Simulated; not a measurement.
# Al2V4O8, r2SCAN: a self-consistent calculation at fixed positions

Program: an electronic-structure code (development build), plane waves with its own PAW datasets. The cell is strained, with displaced atoms. It was generated, and needn't be a real material.

## Input

Lengths are in Å, energies in eV and positions fractional. Keys for the starting density, mixing and convergence are left out.

```yaml
crystal:
  lattice:
    - [0.033504, 4.076023, 4.090171]
    - [4.107303, 0.021629, 4.102046]
    - [4.111299, 4.091893, 0.017633]
  atoms:
    - { symbol: Al, position: [0.004979, 0.998809, 0.999065] }
    - { symbol: Al, position: [0.248708, 0.249392, 0.247459] }
    - { symbol: V, position: [0.631458, 0.624621, 0.621703] }
    - { symbol: V, position: [0.114118, 0.626573, 0.628954] }
    - { symbol: V, position: [0.620376, 0.626454, 0.127896] }
    - { symbol: V, position: [0.627573, 0.129182, 0.620534] }
    - { symbol: O, position: [0.377082, 0.368144, 0.380665] }
    - { symbol: O, position: [0.383523, 0.871347, 0.867899] }
    - { symbol: O, position: [0.37487, 0.379169, 0.870981] }
    - { symbol: O, position: [0.868955, 0.38131, 0.876278] }
    - { symbol: O, position: [0.879318, 0.375237, 0.372802] }
    - { symbol: O, position: [0.875434, 0.874061, 0.871593] }
    - { symbol: O, position: [0.377582, 0.870264, 0.382024] }
    - { symbol: O, position: [0.878942, 0.868277, 0.375452] }
kpoints:
  mp_grid: { grid: [4, 4, 4], shift: [0.0, 0.0, 0.0] }
magnetization:
  spin_polarized: false
scf:
  occupations: { method: fermi_dirac, width: 0.0254 }
  lower_state_search: "off"
hamiltonian:
  pseudopotentials: { kind: paw }
  xc: r2scan
basis:
  ecutwfc: 500
```

## Result

- Free energy: -17312.7056 eV per cell, -1236.6218 eV per atom (its zero depends on the PAW datasets)
- Energy extrapolated to zero smearing: -17312.6902 eV per cell
- Valence electrons: 106
- k-points at the start of the run: 36
- Spin: not polarised

Electrons near each atom are the smooth valence density's integral over a sphere (radii in Å: Al 1.40, V 1.40, O 0.95). The spheres may overlap, only waves up to 11 Å⁻¹ are summed, and the values aren't ionic charges.

| Atom | Electrons |
|---|---|
| Al 1 | 4.04 |
| Al 2 | 4.24 |
| V 3 | 12.93 |
| V 4 | 12.90 |
| V 5 | 12.82 |
| V 6 | 12.85 |
| O 7 | 5.86 |
| O 8 | 5.88 |
| O 9 | 5.87 |
| O 10 | 5.88 |
| O 11 | 5.89 |
| O 12 | 5.86 |
| O 13 | 5.87 |
| O 14 | 5.88 |

Long-wave Fourier components of the smooth valence density, as the integral over the cell of the density times exp(-iG·r), in electrons:

| h k l | d, Å | Re | Im |
|---|---|---|---|
| 1 1 1 | 4.744 | -13.1 | -13.7 |
| 0 0 1 | 4.717 | -14.4 | 13.7 |
| 0 1 0 | 4.711 | -14.0 | 13.9 |
| 1 0 0 | 4.693 | -13.0 | 14.4 |
| 0 1 1 | 4.092 | -0.60 | 0.00 |
| 1 1 0 | 4.087 | -0.73 | -0.04 |
| 1 0 1 | 4.073 | -0.44 | -0.07 |
| 1 2 1 | 2.902 | 0.76 | 0.76 |
| 1 1 2 | 2.900 | 0.72 | -0.02 |
| 2 1 1 | 2.887 | 0.79 | -0.15 |
| 0 1 -1 | 2.883 | 0.71 | 0.29 |
| 1 0 -1 | 2.881 | 0.72 | -0.89 |
| 1 -1 0 | 2.874 | 0.71 | -0.94 |
| 1 2 2 | 2.478 | 10.2 | -10.5 |

This state isn't known to be the ground state.
